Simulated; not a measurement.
# BrIrSb6, PBEsol with spin-orbit coupling: a self-consistent calculation at fixed positions

Program: an electronic-structure code (development build), plane waves with its own PAW datasets. The cell is a known structure type with other elements put in, at an estimated volume. It was generated, and needn't be a real material.

## Input

Lengths are in Å, energies in eV and positions fractional. Keys for the starting density, mixing and convergence are left out.

```yaml
crystal:
  lattice:
    - [3.388462, 5.868988, 0.0]
    - [-3.388462, 5.868988, 0.0]
    - [-3.388462, 1.956325, 6.081381]
  atoms:
    - { symbol: Br, position: [0.5, 0.0, 0.5] }
    - { symbol: Ir, position: [0.0, 0.0, 0.0] }
    - { symbol: Sb, position: [0.238, 0.1248, 0.7609] }
    - { symbol: Sb, position: [0.6372, 0.4771, 0.7609] }
    - { symbol: Sb, position: [0.8857, 0.8763, 0.7609] }
    - { symbol: Sb, position: [0.762, 0.8752, 0.2391] }
    - { symbol: Sb, position: [0.3628, 0.5229, 0.2391] }
    - { symbol: Sb, position: [0.1143, 0.1237, 0.2391] }
kpoints:
  mp_grid: { grid: [3, 4, 3], shift: [0.5, 0.0, 0.0] }
magnetization:
  noncollinear: true
  spin_orbit: true
scf:
  occupations: { method: fermi_dirac }
hamiltonian:
  pseudopotentials: { kind: paw_fr }
  xc: pbesol
basis:
  ecutwfc: 420
```

## Result

- Free energy: -53024.0417 eV per cell, -6628.0052 eV per atom (its zero depends on the PAW datasets)
- Energy extrapolated to zero smearing: -53023.9497 eV per cell
- Valence electrons: 114
- k-points at the start of the run: 19
- Spin: spinor wavefunctions, with every site's spin moment under 0.01 μB

Electrons near each atom are the smooth valence density's integral over a sphere (radii in Å: Br 1.40, Ir 1.40, Sb 1.40). The spheres may overlap, only waves up to 11 Å⁻¹ are summed, and the values aren't ionic charges.

| Atom | Electrons |
|---|---|
| Br 1 | 6.32 |
| Ir 2 | 16.58 |
| Sb 3 | 13.04 |
| Sb 4 | 13.04 |
| Sb 5 | 13.04 |
| Sb 6 | 13.04 |
| Sb 7 | 13.04 |
| Sb 8 | 13.04 |

Long-wave Fourier components of the smooth valence density, as its integral over the cell times exp(-iG·r), in electrons:

| h k l | d, Å | Re | Im |
|---|---|---|---|
| 0 0 1 | 6.081 | 14.5 | 0.00 |
| 0 1 1 | 5.587 | 13.6 | 0.00 |
| 1 0 0 | 5.587 | 13.6 | 0.00 |
| 1 1 0 | 5.587 | 13.6 | 0.00 |
| 0 1 0 | 4.936 | 28.9 | 0.00 |
| 1 0 -1 | 4.936 | 28.9 | 0.00 |
| 1 1 1 | 4.936 | 28.9 | 0.00 |
| 0 1 2 | 3.601 | 7.13 | 0.00 |
| 1 0 1 | 3.601 | 7.11 | 0.00 |
| 1 1 -1 | 3.601 | 7.12 | 0.00 |
| 1 2 1 | 3.389 | -12.5 | 0.00 |
| 2 1 0 | 3.389 | -12.5 | 0.00 |
| 1 -1 -1 | 3.389 | -12.5 | 0.00 |
| 0 1 -1 | 3.099 | 5.30 | 0.00 |

This state isn't known to be the ground state.
